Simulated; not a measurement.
# Mn2As2, PBE +U: a self-consistent calculation at fixed positions

Program: an electronic-structure code (development build), plane waves with its own PAW datasets. The cell is a known structure type with other elements put in, at an estimated volume. It was generated, and needn't be a real material.

## Input

Lengths are in Å, energies in eV and positions fractional. Keys for the starting density, mixing and convergence are left out.

```yaml
crystal:
  lattice:
    - [2.59085545, 2.59085545, 0.0]
    - [-2.59085545, 2.59085545, 0.0]
    - [0.0, 0.0, 5.1817109]
  atoms:
    - { symbol: Mn, position: [0.0, 0.0, 0.0], spin: 4.0 }
    - { symbol: Mn, position: [0.5, 0.5, 0.5], spin: 4.0 }
    - { symbol: As, position: [0.0, 0.0, 0.5] }
    - { symbol: As, position: [0.5, 0.5, 0.0] }
kpoints:
  mp_grid: { grid: [5, 5, 4], shift: [0.5, 0.5, 0.5] }
magnetization:
  spin_polarized: true
scf:
  occupations: { method: fermi_dirac }
hamiltonian:
  pseudopotentials: { kind: paw }
  xc: pbe
  hubbard:
    projectors: all-electron-ortho-atomic
    sites: [{ species: Mn, l: d, u_eff: 5.19 }]
basis:
  ecutwfc: 420
```

## Result

- Free energy: -17506.6349 eV per cell, -4376.6587 eV per atom (its zero depends on the PAW datasets)
- Energy extrapolated to zero smearing: -17506.6157 eV per cell
- Valence electrons: 60
- k-points at the start of the run: 12
- Spin: collinear
- Total spin moment of the cell: about 8.2 μB

Electrons near each atom are the smooth valence density's integral over a sphere (radii in Å: Mn 1.40, As 1.40). The spheres may overlap, only waves up to 11 Å⁻¹ are summed, and the values aren't ionic charges. The spin moments are the program's own, from other spheres that don't overlap.

| Atom | Electrons | Spin moment, μB |
|---|---|---|
| Mn 1 | 14.19 | 4.23 |
| Mn 2 | 14.19 | 4.23 |
| As 3 | 14.26 | -0.26 |
| As 4 | 14.26 | -0.26 |

Long-wave Fourier components of the smooth valence density, as its integral over the cell times exp(-iG·r), in electrons:

| h k l | d, Å | Re | Im |
|---|---|---|---|
| 0 1 1 | 2.992 | 0.43 | 0.00 |
| 0 1 -1 | 2.992 | 0.43 | 0.00 |
| 1 0 1 | 2.992 | 0.43 | 0.00 |
| 1 0 -1 | 2.992 | 0.43 | 0.00 |
| 0 0 2 | 2.591 | 36.8 | 0.00 |
| 1 1 0 | 2.591 | 36.8 | 0.00 |
| 1 -1 0 | 2.591 | 36.8 | 0.00 |
| 0 2 0 | 1.832 | 26.7 | 0.00 |
| 1 1 2 | 1.832 | 26.7 | 0.00 |
| 1 1 -2 | 1.832 | 26.7 | 0.00 |
| 1 -1 2 | 1.832 | 26.7 | 0.00 |
| 1 -1 -2 | 1.832 | 26.7 | 0.00 |
| 2 0 0 | 1.832 | 26.7 | 0.00 |
| 1 2 1 | 1.562 | 0.54 | 0.00 |

This state isn't known to be the ground state.
